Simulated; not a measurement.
# Nb2Cu4Se8K2, PBE: a self-consistent calculation at fixed positions

Program: an electronic-structure code (development build), plane waves with its own PAW datasets. The cell is a slab in vacuum. It was generated, and needn't be a real material.

## Input

Lengths are in Å, energies in eV and positions fractional. Keys for the starting density, mixing and convergence are left out.

```yaml
crystal:
  lattice:
    - [9.590909, 0.0, 0.0]
    - [-1.857246, 9.722855, 0.0]
    - [0.0, 0.0, 15.464596]
  atoms:
    - { symbol: Nb, position: [0.518033, 0.298321, 0.200882] }
    - { symbol: Nb, position: [0.110714, 0.825147, 0.11931] }
    - { symbol: Cu, position: [0.969801, 0.005339, 0.02277] }
    - { symbol: Cu, position: [0.305444, 0.069918, 0.167167] }
    - { symbol: Se, position: [0.563062, 0.083403, 0.165473] }
    - { symbol: Se, position: [0.227942, 0.000539, 0.018908] }
    - { symbol: K, position: [0.502505, 0.716063, 0.217969] }
    - { symbol: K, position: [0.961563, 0.464271, 0.252655] }
    - { symbol: Se, position: [0.62788, 0.465264, 0.099676] }
    - { symbol: Se, position: [0.167836, 0.609727, 0.079805] }
    - { symbol: Cu, position: [0.68193, 0.236758, 0.061341] }
    - { symbol: Cu, position: [0.946025, 0.890309, 0.263991] }
    - { symbol: Se, position: [0.9419, 0.23908, 0.05944] }
    - { symbol: Se, position: [0.852276, 0.832181, 0.121374] }
    - { symbol: Se, position: [0.263146, 0.295338, 0.196122] }
    - { symbol: Se, position: [0.198843, 0.885585, 0.266028] }
kpoints:
  mp_grid: { grid: [2, 2, 1], shift: [0.0, 0.0, 0.0] }
magnetization:
  spin_polarized: false
scf:
  occupations: { method: fermi_dirac }
  lower_state_search: "off"
hamiltonian:
  pseudopotentials: { kind: paw }
  xc: pbe
basis:
  ecutwfc: 420
```

## Result

- Free energy: -82437.5528 eV per cell, -5152.3470 eV per atom (its zero depends on the PAW datasets)
- Energy extrapolated to zero smearing: -82437.4034 eV per cell
- Valence electrons: 248
- k-points at the start of the run: 4
- Spin: not polarised

Electrons near each atom are the smooth valence density's integral over a sphere (radii in Å: Nb 1.40, Cu 1.40, Se 1.40, K 1.40). The spheres may overlap, only waves up to 11 Å⁻¹ are summed, and the values aren't ionic charges.

| Atom | Electrons |
|---|---|
| Nb 1 | 11.49 |
| Nb 2 | 11.48 |
| Cu 3 | 18.40 |
| Cu 4 | 18.68 |
| Se 5 | 15.23 |
| Se 6 | 15.06 |
| K 7 | 7.79 |
| K 8 | 7.78 |
| Se 9 | 15.07 |
| Se 10 | 15.01 |
| Cu 11 | 18.41 |
| Cu 12 | 18.29 |
| Se 13 | 14.85 |
| Se 14 | 15.09 |
| Se 15 | 15.03 |
| Se 16 | 15.12 |

Long-wave Fourier components of the smooth valence density, as its integral over the cell times exp(-iG·r), in electrons:

| h k l | d, Å | Re | Im |
|---|---|---|---|
| 0 0 1 | 15.465 | 139 | -162 |
| 0 1 0 | 9.723 | 60.6 | -17.7 |
| 1 0 0 | 9.421 | 30.6 | -19.2 |
| 0 1 1 | 8.231 | 28.1 | -59.0 |
| 0 1 -1 | 8.231 | 35.8 | 9.10 |
| 1 0 1 | 8.045 | 0.50 | -6.83 |
| 1 0 -1 | 8.045 | 38.2 | 7.38 |
| 0 0 2 | 7.732 | -14.9 | -127 |
| 1 -1 0 | 7.506 | 13.1 | -63.7 |
| 1 -1 1 | 6.753 | -48.1 | -37.1 |
| 1 -1 -1 | 6.753 | 49.9 | -15.7 |
| 1 1 0 | 6.208 | 45.7 | 19.0 |
| 0 1 2 | 6.052 | -24.6 | -31.9 |
| 0 1 -2 | 6.052 | 22.8 | -2.98 |

This state isn't known to be the ground state.
